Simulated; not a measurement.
# C, a composed functional: a self-consistent calculation at fixed positions

Program: an electronic-structure code (development build), plane waves with its own PAW datasets. The cell is a known structure type with other elements put in, at an estimated volume. It was generated, and needn't be a real material.

## Input

Lengths are in Å, energies in eV and positions fractional. Keys for the starting density, mixing and convergence are left out.

```yaml
crystal:
  lattice:
    - [0.0, 1.475877, 1.475877]
    - [1.475877, 0.0, 1.475877]
    - [1.475877, 1.475877, 0.0]
  atoms:
    - { symbol: C, position: [0.0, 0.0, 0.0] }
kpoints:
  mp_grid: { grid: [10, 10, 10], shift: [0.0, 0.0, 0.0] }
magnetization:
  spin_polarized: false
scf:
  occupations: { method: cold, width: 0.2169 }
  lower_state_search: "off"
hamiltonian:
  pseudopotentials: { kind: paw }
  xc: { exchange: r2scan, correlation: pbe }
basis:
  ecutwfc: 500
```

## Result

- Free energy: -246.6772 eV per cell, -246.6772 eV per atom (its zero depends on the PAW datasets)
- Energy extrapolated to zero smearing: -246.6753 eV per cell
- Valence electrons: 4
- k-points at the start of the run: 47
- Spin: not polarised

Electrons near each atom are the smooth valence density's integral over a sphere (radii in Å: C 1.06). The spheres may overlap, only waves up to 11 Å⁻¹ are summed, and the values aren't ionic charges.

| Atom | Electrons |
|---|---|
| C 1 | 3.53 |

Long-wave Fourier components of the smooth valence density, as its integral over the cell times exp(-iG·r), in electrons:

| h k l | d, Å | Re | Im |
|---|---|---|---|
| 0 0 1 | 1.704 | 0.68 | 0.00 |
| 0 1 0 | 1.704 | 0.68 | 0.00 |
| 1 0 0 | 1.704 | 0.68 | 0.00 |
| 1 1 1 | 1.704 | 0.68 | 0.00 |
| 0 1 1 | 1.476 | 0.36 | 0.00 |
| 1 0 1 | 1.476 | 0.36 | 0.00 |
| 1 1 0 | 1.476 | 0.36 | 0.00 |
| 0 1 2 | 0.890 | -0.03 | 0.00 |
| 0 2 1 | 0.890 | -0.03 | 0.00 |
| 1 0 2 | 0.890 | -0.03 | 0.00 |
| 1 1 -1 | 0.890 | -0.03 | 0.00 |
| 1 2 0 | 0.890 | -0.03 | 0.00 |
| 1 2 2 | 0.890 | -0.03 | 0.00 |
| 1 -1 1 | 0.890 | -0.03 | 0.00 |

This state isn't known to be the ground state.
